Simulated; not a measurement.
# O3VCuMn2F4, r2SCAN: a self-consistent calculation at fixed positions

Program: an electronic-structure code (development build), plane waves with its own PAW datasets. The cell is a stack of two films. It was generated, and needn't be a real material.

## Input

Lengths are in Å, energies in eV and positions fractional. Keys for the starting density, mixing and convergence are left out.

```yaml
crystal:
  lattice:
    - [5.196808, 0.027166, 0.140757]
    - [0.011995, 5.015991, -0.022718]
    - [0.209877, -0.03497, 7.786236]
  atoms:
    - { symbol: O, position: [0.800062, 0.75508, 0.346962] }
    - { symbol: V, position: [0.469288, 0.682942, 0.276376], spin: 2.0 }
    - { symbol: O, position: [0.206111, 0.510114, 0.161517] }
    - { symbol: O, position: [0.310038, 0.018427, 0.319888] }
    - { symbol: Cu, position: [0.925313, 0.199148, 0.262215], spin: 1.0 }
    - { symbol: Mn, position: [0.69253, 0.313233, 0.865962], spin: 4.5 }
    - { symbol: Mn, position: [0.19866, 0.834, 0.660338], spin: 4.5 }
    - { symbol: F, position: [0.01024, 0.640666, 0.852114] }
    - { symbol: F, position: [0.894924, 0.147327, 0.658811] }
    - { symbol: F, position: [0.40914, 0.998033, 0.872211] }
    - { symbol: F, position: [0.521563, 0.511395, 0.640265] }
kpoints:
  mp_grid: { grid: [4, 4, 3], shift: [0.0, 0.5, 0.5] }
magnetization:
  spin_polarized: true
scf:
  occupations: { method: cold, width: 0.0315 }
hamiltonian:
  pseudopotentials: { kind: paw }
  xc: r2scan
basis:
  ecutwfc: 500
```

## Result

- Free energy: -22297.8579 eV per cell, -2027.0780 eV per atom (its zero depends on the PAW datasets)
- Energy extrapolated to zero smearing: -22297.8579 eV per cell
- Valence electrons: 108
- k-points at the start of the run: 24
- Spin: collinear
- Total spin moment of the cell: about 10.0 μB

Electrons near each atom are the smooth valence density's integral over a sphere (radii in Å: O 0.95, V 1.40, Cu 1.40, Mn 1.40, F 0.96). The spheres may overlap, only waves up to 11 Å⁻¹ are summed, and the values aren't ionic charges. The spin moments are the program's own, from other spheres that don't overlap.

| Atom | Electrons | Spin moment, μB |
|---|---|---|
| O 1 | 5.48 | -0.18 |
| V 2 | 12.47 | 0.64 |
| O 3 | 5.48 | -0.22 |
| O 4 | 5.48 | -0.24 |
| Cu 5 | 17.84 | -0.14 |
| Mn 6 | 13.63 | 4.12 |
| Mn 7 | 13.67 | 4.07 |
| F 8 | 6.69 | 0.05 |
| F 9 | 6.70 | 0.07 |
| F 10 | 6.68 | 0.05 |
| F 11 | 6.66 | 0.03 |

Long-wave Fourier components of the smooth valence density, as its integral over the cell times exp(-iG·r), in electrons:

| h k l | d, Å | Re | Im |
|---|---|---|---|
| 0 0 1 | 7.777 | -3.46 | -1.06 |
| 1 0 0 | 5.191 | 5.31 | 1.15 |
| 0 1 0 | 5.016 | 2.51 | -1.57 |
| 1 0 1 | 4.430 | -1.40 | -0.83 |
| 0 1 -1 | 4.233 | -4.10 | -9.90 |
| 1 0 -1 | 4.214 | -3.16 | 9.42 |
| 0 1 1 | 4.197 | -10.2 | -10.5 |
| 0 0 2 | 3.889 | -44.0 | 11.1 |
| 1 1 0 | 3.622 | 33.4 | -20.1 |
| 1 -1 0 | 3.593 | -17.3 | 4.59 |
| 1 1 1 | 3.323 | -22.4 | 19.3 |
| 1 -1 1 | 3.318 | 21.2 | -20.8 |
| 1 1 -1 | 3.245 | 4.08 | -2.24 |
| 1 -1 -1 | 3.208 | -48.2 | 9.16 |

This state isn't known to be the ground state.
